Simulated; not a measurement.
# La2Co2O3Se2, PBEsol +U: a self-consistent calculation at fixed positions

Program: an electronic-structure code (development build), plane waves with its own PAW datasets. The cell matches entry 4103720 of the Crystallography Open Database, at 0.999 times its volume per atom.

## Input

Lengths are in Å, energies in eV and positions fractional. Keys for the starting density, mixing and convergence are left out.

```yaml
crystal:
  lattice:
    - [-2.02979656, 2.02979656, 9.18905602]
    - [2.02979656, -2.02979656, 9.18905602]
    - [2.02979656, 2.02979656, -9.18905602]
  atoms:
    - { symbol: La, position: [0.68344, 0.68344, 0.0] }
    - { symbol: La, position: [0.31656, 0.31656, 0.0] }
    - { symbol: Co, position: [0.0, 0.5, 0.5], spin: 3.0 }
    - { symbol: Co, position: [0.5, 0.0, 0.5], spin: -3.0 }
    - { symbol: O, position: [0.25, 0.75, 0.5] }
    - { symbol: O, position: [0.75, 0.25, 0.5] }
    - { symbol: O, position: [0.5, 0.5, 0.0] }
    - { symbol: Se, position: [0.09516, 0.09516, 0.0] }
    - { symbol: Se, position: [0.90484, 0.90484, 0.0] }
kpoints:
  mp_grid: { grid: [5, 5, 6], shift: [0.5, 0.5, 0.0] }
magnetization:
  spin_polarized: true
scf:
  occupations: { method: fermi_dirac, width: 0.0617 }
  lower_state_search: "off"
hamiltonian:
  pseudopotentials: { kind: paw }
  xc: pbesol
  hubbard:
    projectors: all-electron-ortho-atomic
    sites: [{ species: Co, l: d, u_eff: 3.36 }]
basis:
  ecutwfc: 420
```

## Result

- Free energy: -35046.3618 eV per cell, -3894.0402 eV per atom (its zero depends on the PAW datasets)
- Energy extrapolated to zero smearing: -35046.3618 eV per cell
- Valence electrons: 106
- k-points at the start of the run: 76
- Spin: collinear
- Total spin moment of the cell: about 0.0 μB

Electrons near each atom are the smooth valence density's integral over a sphere (radii in Å: La 1.40, Co 1.39, O 0.95, Se 1.40). The spheres may overlap, only waves up to 11 Å⁻¹ are summed, and the values aren't ionic charges. The spin moments are the program's own, from other spheres that don't overlap.

| Atom | Electrons | Spin moment, μB |
|---|---|---|
| La 1 | 8.28 | 0.00 |
| La 2 | 8.28 | 0.00 |
| Co 3 | 16.35 | 2.38 |
| Co 4 | 16.35 | -2.38 |
| O 5 | 5.69 | 0.00 |
| O 6 | 5.69 | 0.00 |
| O 7 | 5.68 | 0.00 |
| Se 8 | 15.09 | 0.00 |
| Se 9 | 15.09 | 0.00 |

Long-wave Fourier components of the smooth valence density, as its integral over the cell times exp(-iG·r), in electrons:

| h k l | d, Å | Re | Im |
|---|---|---|---|
| 1 1 -1 | 9.189 | 25.0 | 0.00 |
| 2 2 -2 | 4.595 | 24.4 | 0.00 |
| 0 1 0 | 3.964 | 11.1 | 0.00 |
| 0 1 -1 | 3.964 | 11.1 | 0.00 |
| 1 0 0 | 3.964 | 11.1 | 0.00 |
| 1 0 -1 | 3.964 | 11.1 | 0.00 |
| 1 2 -2 | 3.384 | -0.73 | 0.00 |
| 1 2 -1 | 3.384 | -0.73 | 0.00 |
| 2 1 -2 | 3.384 | -0.73 | 0.00 |
| 2 1 -1 | 3.384 | -0.73 | 0.00 |
| 3 3 -3 | 3.063 | 7.30 | 0.00 |
| 0 0 1 | 2.871 | -0.18 | 0.00 |
| 1 -1 0 | 2.871 | -0.18 | 0.00 |
| 0 2 -1 | 2.740 | -8.12 | 0.00 |

This state isn't known to be the ground state.
